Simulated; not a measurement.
# CdNi3N, r2SCAN +U: a self-consistent calculation at fixed positions

Program: an electronic-structure code (development build), plane waves with its own PAW datasets. The cell is a slab in vacuum. It was generated, and needn't be a real material.

## Input

Lengths are in Å, energies in eV and positions fractional. Keys for the starting density, mixing and convergence are left out.

```yaml
crystal:
  lattice:
    - [5.231374, 0.0, 0.0]
    - [-0.081169, 3.696884, 0.0]
    - [0.0, 0.0, 10.973609]
  atoms:
    - { symbol: Cd, position: [0.356999, 0.01797, 0.178888], spin: 0.0 }
    - { symbol: Ni, position: [0.627957, 0.516223, 0.066513], spin: 2.0 }
    - { symbol: Ni, position: [0.8752, 0.010023, 0.172466], spin: 2.0 }
    - { symbol: Ni, position: [0.114496, 0.517374, 0.063023], spin: 2.0 }
    - { symbol: "N", position: [0.85602, 0.486633, 0.174906], spin: 0.0 }
kpoints:
  mp_grid: { grid: [4, 5, 1], shift: [0.0, 0.5, 0.0] }
magnetization:
  spin_polarized: true
scf:
  occupations: { method: methfessel_paxton, width: 0.1808 }
hamiltonian:
  pseudopotentials: { kind: paw }
  xc: r2scan
  hubbard:
    projectors: all-electron-ortho-atomic
    sites: [{ species: Ni, l: d, u_eff: 3.14 }]
basis:
  ecutwfc: 500
```

## Result

- Free energy: -26181.0943 eV per cell, -5236.2189 eV per atom (its zero depends on the PAW datasets)
- Energy extrapolated to zero smearing: -26181.0948 eV per cell
- Valence electrons: 79
- k-points at the start of the run: 11
- Spin: collinear
- Total spin moment of the cell: about 0.9 μB

Electrons near each atom are the smooth valence density's integral over a sphere (radii in Å: Cd 1.40, Ni 1.38, N 1.02). The spheres may overlap, only waves up to 11 Å⁻¹ are summed, and the values aren't ionic charges. The spin moments are the program's own, from other spheres that don't overlap.

| Atom | Electrons | Spin moment, μB |
|---|---|---|
| Cd 1 | 18.85 | 0.00 |
| Ni 2 | 18.15 | 0.59 |
| Ni 3 | 18.25 | 0.88 |
| Ni 4 | 17.86 | -0.68 |
| N 5 | 5.20 | 0.06 |

Long-wave Fourier components of the smooth valence density, as its integral over the cell times exp(-iG·r), in electrons:

| h k l | d, Å | Re | Im |
|---|---|---|---|
| 0 0 1 | 10.974 | 51.1 | -51.2 |
| 0 0 2 | 5.487 | -0.26 | -54.7 |
| 1 0 0 | 5.230 | 4.50 | 2.49 |
| 1 0 1 | 4.721 | 4.60 | -1.20 |
| 1 0 -1 | 4.721 | 1.13 | 4.93 |
| 1 0 2 | 3.786 | 2.20 | -3.36 |
| 1 0 -2 | 3.786 | -3.16 | 3.47 |
| 0 1 0 | 3.697 | -3.51 | 0.14 |
| 0 0 3 | 3.658 | -23.2 | -22.3 |
| 0 1 1 | 3.503 | -16.3 | -9.56 |
| 0 1 -1 | 3.503 | -13.6 | 12.6 |
| 0 1 2 | 3.066 | -32.7 | 4.38 |
| 0 1 -2 | 3.066 | -32.7 | 2.79 |
| 1 -1 0 | 3.051 | -1.26 | -4.78 |

This state isn't known to be the ground state.
